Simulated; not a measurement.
# Mg2H4Pd8, a composed functional: a self-consistent calculation at fixed positions

Program: an electronic-structure code (development build), plane waves with its own PAW datasets. The cell is a known structure type with other elements put in, at an estimated volume. It was generated, and needn't be a real material.

## Input

Lengths are in Å, energies in eV and positions fractional. Keys for the starting density, mixing and convergence are left out.

```yaml
crystal:
  lattice:
    - [0.0, 4.422844, 4.422844]
    - [4.422844, 0.0, 4.422844]
    - [4.422844, 4.422844, 0.0]
  atoms:
    - { symbol: Mg, position: [0.125, 0.125, 0.125] }
    - { symbol: Mg, position: [0.875, 0.875, 0.875] }
    - { symbol: H, position: [0.5, 0.5, 0.5] }
    - { symbol: H, position: [0.0, 0.5, 0.5] }
    - { symbol: H, position: [0.5, 0.5, 0.0] }
    - { symbol: H, position: [0.5, 0.0, 0.5] }
    - { symbol: Pd, position: [0.2616, 0.2616, 0.2616] }
    - { symbol: Pd, position: [0.2848, 0.7384, 0.7384] }
    - { symbol: Pd, position: [0.2616, 0.2616, 0.7152] }
    - { symbol: Pd, position: [0.7384, 0.2848, 0.7384] }
    - { symbol: Pd, position: [0.7152, 0.2616, 0.2616] }
    - { symbol: Pd, position: [0.7384, 0.7384, 0.7384] }
    - { symbol: Pd, position: [0.2616, 0.7152, 0.2616] }
    - { symbol: Pd, position: [0.7384, 0.7384, 0.2848] }
kpoints:
  mp_grid: { grid: [4, 4, 4], shift: [0.0, 0.0, 0.0] }
magnetization:
  spin_polarized: false
scf:
  occupations: { method: fermi_dirac }
  lower_state_search: "off"
hamiltonian:
  pseudopotentials: { kind: paw }
  xc: { exchange: r2scan, correlation: pbesol }
basis:
  ecutwfc: 500
```

## Result

- Free energy: -59867.1457 eV per cell, -4276.2247 eV per atom (its zero depends on the PAW datasets)
- Energy extrapolated to zero smearing: -59867.0819 eV per cell
- Valence electrons: 168
- k-points at the start of the run: 8
- Spin: not polarised

Electrons near each atom are the smooth valence density's integral over a sphere (radii in Å: Mg 1.40, H 0.66, Pd 1.40). The spheres may overlap, only waves up to 11 Å⁻¹ are summed, and the values aren't ionic charges.

| Atom | Electrons |
|---|---|
| Mg 1 | 11.01 |
| Mg 2 | 11.01 |
| H 3 | 0.59 |
| H 4 | 0.59 |
| H 5 | 0.59 |
| H 6 | 0.59 |
| Pd 7 | 17.36 |
| Pd 8 | 17.36 |
| Pd 9 | 17.36 |
| Pd 10 | 17.36 |
| Pd 11 | 17.36 |
| Pd 12 | 17.36 |
| Pd 13 | 17.36 |
| Pd 14 | 17.36 |

Long-wave Fourier components of the smooth valence density, as its integral over the cell times exp(-iG·r), in electrons:

| h k l | d, Å | Re | Im |
|---|---|---|---|
| 0 0 1 | 5.107 | -2.76 | 0.00 |
| 0 1 0 | 5.107 | -2.76 | 0.00 |
| 1 0 0 | 5.107 | -2.76 | 0.00 |
| 1 1 1 | 5.107 | 2.76 | 0.00 |
| 1 2 1 | 3.127 | -16.5 | 0.00 |
| 2 1 1 | 3.127 | -16.5 | 0.00 |
| 0 1 -1 | 3.127 | 16.5 | 0.00 |
| 1 0 -1 | 3.127 | 16.5 | 0.00 |
| 1 1 2 | 3.127 | -16.5 | 0.00 |
| 1 -1 0 | 3.127 | 16.5 | 0.00 |
| 0 1 2 | 2.667 | -7.49 | 0.00 |
| 0 2 1 | 2.667 | -7.49 | 0.00 |
| 1 0 2 | 2.667 | -7.49 | 0.00 |
| 1 1 -1 | 2.667 | 7.49 | 0.00 |

This state isn't known to be the ground state.
